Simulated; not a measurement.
# Nb2H2Se2, a composed functional: a self-consistent calculation at fixed positions

Program: an electronic-structure code (development build), plane waves with its own PAW datasets. The cell is a known structure type with other elements put in, at an estimated volume. It was generated, and needn't be a real material.

## Input

Lengths are in Å, energies in eV and positions fractional. Keys for the starting density, mixing and convergence are left out.

```yaml
crystal:
  lattice:
    - [0.0, 0.0, 4.544261]
    - [3.306491, 0.0, 0.0]
    - [1.653245, 5.712785, -2.272131]
  atoms:
    - { symbol: Nb, position: [0.6232, 0.8768, 0.2464] }
    - { symbol: Nb, position: [0.3768, 0.1232, 0.7536] }
    - { symbol: H, position: [0.235, 0.5, 0.0] }
    - { symbol: H, position: [0.765, 0.5, 0.0] }
    - { symbol: Se, position: [0.212, 0.788, 0.424] }
    - { symbol: Se, position: [0.788, 0.212, 0.576] }
kpoints:
  mp_grid: { grid: [4, 6, 3], shift: [0.5, 0.5, 0.0] }
magnetization:
  spin_polarized: false
scf:
  occupations: { method: fermi_dirac, width: 0.0129 }
  lower_state_search: "off"
hamiltonian:
  pseudopotentials: { kind: paw }
  xc:
    exchange: { pbe: { weight: 1.0, kappa: 0.821, mu: 0.1034 } }
    correlation: lyp
basis:
  ecutwfc: 420
```

## Result

- Free energy: -19786.3445 eV per cell, -3297.7241 eV per atom (its zero depends on the PAW datasets)
- Energy extrapolated to zero smearing: -19786.3429 eV per cell
- Valence electrons: 60
- k-points at the start of the run: 36
- Spin: not polarised

Electrons near each atom are the smooth valence density's integral over a sphere (radii in Å: Nb 1.40, H 0.66, Se 1.40). The spheres may overlap, only waves up to 11 Å⁻¹ are summed, and the values aren't ionic charges.

| Atom | Electrons |
|---|---|
| Nb 1 | 11.55 |
| Nb 2 | 11.55 |
| H 3 | 0.54 |
| H 4 | 0.54 |
| Se 5 | 15.53 |
| Se 6 | 15.53 |

Long-wave Fourier components of the smooth valence density, as its integral over the cell times exp(-iG·r), in electrons:

| h k l | d, Å | Re | Im |
|---|---|---|---|
| 0 0 1 | 5.713 | -22.9 | 0.00 |
| 1 0 0 | 4.223 | -6.74 | 0.00 |
| 1 0 -1 | 4.223 | -6.74 | 0.00 |
| 0 1 0 | 3.176 | 14.2 | 0.00 |
| 0 1 1 | 3.176 | 14.2 | 0.00 |
| 1 0 1 | 2.919 | -4.88 | 0.00 |
| 1 0 -2 | 2.919 | -4.88 | 0.00 |
| 0 0 2 | 2.856 | 0.77 | 0.00 |
| 1 1 0 | 2.674 | 8.17 | 0.00 |
| 1 -1 -1 | 2.674 | 8.17 | 0.00 |
| 0 1 2 | 2.497 | -21.0 | 0.00 |
| 0 1 -1 | 2.497 | -21.0 | 0.00 |
| 1 1 1 | 2.422 | -16.8 | 0.00 |
| 1 1 -1 | 2.422 | -16.8 | 0.00 |

This state isn't known to be the ground state.
